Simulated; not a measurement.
# La4Co4Al2CN, PBE +U: a self-consistent calculation at fixed positions

Program: an electronic-structure code (development build), plane waves with its own PAW datasets. The cell is a crystal's, with a point defect. It was generated, and needn't be a real material.

## Input

Lengths are in Å, energies in eV and positions fractional. Keys for the starting density, mixing and convergence are left out.

```yaml
crystal:
  lattice:
    - [-2.060514, 2.989226, 4.411084]
    - [6.133729, 3.012121, 4.373675]
    - [2.077248, 3.071459, -4.458707]
  atoms:
    - { symbol: La, position: [0.866799, 0.342076, 0.8248] }
    - { symbol: La, position: [0.386061, 0.825395, 0.803244] }
    - { symbol: La, position: [0.658339, 0.16557, 0.196777] }
    - { symbol: La, position: [0.130408, 0.692468, 0.174798] }
    - { symbol: Co, position: [0.24184, 0.999154, 0.258669], spin: 3.0 }
    - { symbol: Co, position: [0.773673, 0.490801, 0.263443], spin: -3.0 }
    - { symbol: Co, position: [0.693765, 0.023255, 0.709569], spin: -3.0 }
    - { symbol: Co, position: [0.192236, 0.504625, 0.704016], spin: 3.0 }
    - { symbol: Al, position: [0.270903, 0.251908, 0.48899] }
    - { symbol: Al, position: [0.74052, 0.75995, 0.479326] }
    - { symbol: C, position: [0.970413, 0.019634, 0.009788] }
    - { symbol: "N", position: [0.498343, 0.527084, 0.957427] }
kpoints:
  mp_grid: { grid: [4, 3, 4], shift: [0.0, 0.5, 0.0] }
magnetization:
  spin_polarized: true
scf:
  occupations: { method: fermi_dirac, width: 0.047 }
hamiltonian:
  pseudopotentials: { kind: paw }
  xc: pbe
  hubbard:
    sites: [{ species: Co, l: d, u_eff: 2.56 }]
    projectors: all-electron-ortho-atomic
basis:
  ecutwfc: 420
```

## Result

- Free energy: -47210.2226 eV per cell, -3934.1852 eV per atom (its zero depends on the PAW datasets)
- Energy extrapolated to zero smearing: -47210.1920 eV per cell
- Valence electrons: 127
- k-points at the start of the run: 26
- Spin: collinear
- Total spin moment of the cell: about -2.0 μB

Electrons near each atom are the smooth valence density's integral over a sphere (radii in Å: La 1.40, Co 1.39, Al 1.40, C 1.06, N 1.02). The spheres may overlap, only waves up to 11 Å⁻¹ are summed, and the values aren't ionic charges. The spin moments are the program's own, from other spheres that don't overlap.

| Atom | Electrons | Spin moment, μB |
|---|---|---|
| La 1 | 8.32 | 0.02 |
| La 2 | 8.36 | -0.03 |
| La 3 | 8.33 | 0.01 |
| La 4 | 8.33 | 0.01 |
| Co 5 | 17.82 | 0.01 |
| Co 6 | 17.39 | -1.01 |
| Co 7 | 17.36 | 0.08 |
| Co 8 | 17.20 | -0.80 |
| Al 9 | 2.40 | 0.01 |
| Al 10 | 2.26 | 0.00 |
| C 11 | 4.60 | 0.00 |
| N 12 | 5.15 | -0.08 |

Long-wave Fourier components of the smooth valence density, as its integral over the cell times exp(-iG·r), in electrons:

| h k l | d, Å | Re | Im |
|---|---|---|---|
| 0 1 0 | 7.410 | -0.38 | -1.23 |
| 0 0 1 | 5.037 | 5.33 | -0.41 |
| 1 1 0 | 4.964 | 5.69 | -2.35 |
| 1 0 -1 | 4.809 | -0.17 | 6.81 |
| 0 1 1 | 4.731 | -0.32 | -1.80 |
| 1 0 0 | 4.678 | 2.10 | 1.86 |
| 1 1 -1 | 4.425 | 49.8 | 1.68 |
| 0 1 -1 | 3.764 | -0.79 | 3.62 |
| 1 -1 -1 | 3.731 | 56.0 | 5.53 |
| 1 2 0 | 3.729 | 4.16 | 3.12 |
| 0 2 0 | 3.705 | 47.0 | -3.81 |
| 0 2 1 | 3.403 | -13.8 | 0.17 |
| 1 -1 0 | 3.385 | -24.7 | -0.38 |
| 1 2 -1 | 3.239 | -2.13 | 0.64 |

This state isn't known to be the ground state.
